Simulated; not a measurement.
# RbSiH4, Hartree-Fock: a self-consistent calculation at fixed positions

Program: an electronic-structure code (development build), plane waves with its own PAW datasets. The cell is a known structure type with other elements put in, then strained and with its atoms displaced. It was generated, and needn't be a real material.

## Input

Lengths are in Å, energies in eV and positions fractional. Keys for the starting density, mixing and convergence are left out.

```yaml
crystal:
  lattice:
    - [2.758823, 2.639879, -0.011362]
    - [2.754684, -2.635552, 0.007414]
    - [0.002875, 0.014298, -4.002252]
  atoms:
    - { symbol: Rb, position: [0.004222, 0.023844, 0.011239] }
    - { symbol: Si, position: [0.489909, 0.487048, 0.473242] }
    - { symbol: H, position: [0.514757, 0.273728, 0.664941] }
    - { symbol: H, position: [0.49755, 0.709753, 0.673158] }
    - { symbol: H, position: [0.274033, 0.512469, 0.342025] }
    - { symbol: H, position: [0.788687, 0.48433, 0.2838] }
kpoints:
  mp_grid: { grid: [3, 3, 3], shift: [0, 0, 0] }
magnetization:
  spin_polarized: false
scf:
  occupations: { method: fermi_dirac }
hamiltonian:
  pseudopotentials: { kind: paw }
  xc: hf
basis:
  ecutwfc: 420
```

## Result

The hybrid ran on the mesh above. Its free energy and density were then corrected to a 5×5×5 mesh, by adding the change that a PBE run showed between the two meshes.

- Free energy: -3899.5408 eV per cell, -649.9235 eV per atom (its zero depends on the PAW datasets)
- Valence electrons: 17
- k-points at the start of the run: 14
- Spin: not polarised

Electrons near each atom are the smooth valence density's integral over a sphere (radii in Å: Rb 1.40, Si 1.40, H 0.66). The spheres may overlap, only waves up to 11 Å⁻¹ are summed, and the values aren't ionic charges.

| Atom | Electrons |
|---|---|
| Rb 1 | 7.61 |
| Si 2 | 5.63 |
| H 3 | 1.03 |
| H 4 | 1.00 |
| H 5 | 1.13 |
| H 6 | 0.88 |

Long-wave Fourier components of the smooth valence density, as its integral over the cell times exp(-iG·r), in electrons:

| h k l | d, Å | Re | Im |
|---|---|---|---|
| 0 0 1 | 4.002 | 2.20 | -0.75 |
| 1 0 0 | 3.815 | 1.88 | -0.21 |
| 0 1 0 | 3.809 | 1.46 | -0.97 |
| 1 0 1 | 2.770 | 5.33 | -1.39 |
| 0 1 -1 | 2.765 | 5.32 | -1.47 |
| 1 1 0 | 2.757 | 4.89 | -0.46 |
| 0 1 1 | 2.753 | 5.12 | 0.55 |
| 1 0 -1 | 2.753 | 5.27 | 1.73 |
| 1 -1 0 | 2.638 | 4.12 | 0.47 |
| 1 1 1 | 2.272 | 1.88 | -0.75 |
| 1 1 -1 | 2.269 | 1.99 | -0.78 |
| 1 -1 1 | 2.210 | 2.06 | 0.19 |
| 1 -1 -1 | 2.195 | 1.98 | -0.04 |
| 0 0 2 | 2.001 | 0.63 | -0.48 |

A later search on this cell and these settings reached a lower state, so the state above isn't the ground state.
